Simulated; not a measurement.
# Ce2B4Te4, r2SCAN: a self-consistent calculation at fixed positions

Program: an electronic-structure code (development build), plane waves with its own PAW datasets. The cell is a known structure type with other elements put in, then strained and with its atoms displaced. It was generated, and needn't be a real material.

## Input

Lengths are in Å, energies in eV and positions fractional. Keys for the starting density, mixing and convergence are left out.

```yaml
crystal:
  lattice:
    - [6.715743, -0.085081, -0.04336]
    - [-0.085081, 6.924181, -0.014773]
    - [-0.028705, -0.00978, 4.472922]
  atoms:
    - { symbol: Ce, position: [0.01184, 0.996935, 0.9954] }
    - { symbol: Ce, position: [0.487923, 0.499416, 0.003588] }
    - { symbol: B, position: [0.359076, 0.863137, 0.500855] }
    - { symbol: B, position: [0.137585, 0.362241, 0.506876] }
    - { symbol: B, position: [0.6286, 0.139083, 0.485841] }
    - { symbol: B, position: [0.862643, 0.638842, 0.484332] }
    - { symbol: Te, position: [0.162621, 0.66131, 0.529535] }
    - { symbol: Te, position: [0.341219, 0.17318, 0.508134] }
    - { symbol: Te, position: [0.845505, 0.33361, 0.504482] }
    - { symbol: Te, position: [0.657613, 0.830474, 0.497629] }
kpoints:
  mp_grid: { grid: [3, 3, 4], shift: [0.5, 0.0, 0.5] }
magnetization:
  spin_polarized: false
scf:
  occupations: { method: gaussian, width: 0.0136 }
  lower_state_search: standard
hamiltonian:
  pseudopotentials: { kind: paw }
  xc: r2scan
basis:
  ecutwfc: 500
```

## Result

- Free energy: -41770.6972 eV per cell, -4177.0697 eV per atom (its zero depends on the PAW datasets)
- Energy extrapolated to zero smearing: -41770.6968 eV per cell
- Valence electrons: 100
- k-points at the start of the run: 18
- Spin: not polarised

Electrons near each atom are the smooth valence density's integral over a sphere (radii in Å: Ce 1.40, B 1.15, Te 1.40). The spheres may overlap, only waves up to 11 Å⁻¹ are summed, and the values aren't ionic charges.

| Atom | Electrons |
|---|---|
| Ce 1 | 9.31 |
| Ce 2 | 9.32 |
| B 3 | 3.35 |
| B 4 | 3.47 |
| B 5 | 3.34 |
| B 6 | 3.32 |
| Te 7 | 14.81 |
| Te 8 | 14.80 |
| Te 9 | 14.75 |
| Te 10 | 14.71 |

Long-wave Fourier components of the smooth valence density, as its integral over the cell times exp(-iG·r), in electrons:

| h k l | d, Å | Re | Im |
|---|---|---|---|
| 0 1 0 | 6.923 | -1.15 | -0.24 |
| 1 0 0 | 6.714 | -0.13 | -2.05 |
| 1 -1 0 | 4.881 | -1.14 | 0.86 |
| 1 1 0 | 4.760 | -2.29 | 0.33 |
| 0 0 1 | 4.473 | -42.2 | 2.80 |
| 0 1 -1 | 3.765 | 1.56 | 1.32 |
| 0 1 1 | 3.749 | 0.05 | -0.20 |
| 1 0 -1 | 3.745 | -2.29 | -2.04 |
| 1 0 1 | 3.700 | 2.62 | 0.73 |
| 0 2 0 | 3.461 | -11.0 | 0.23 |
| 2 0 0 | 3.357 | -6.81 | 0.36 |
| 1 -1 -1 | 3.308 | 23.1 | 0.82 |
| 1 -1 1 | 3.287 | 23.6 | -2.79 |
| 1 1 -1 | 3.280 | 25.6 | -0.54 |

This state isn't known to be the ground state.
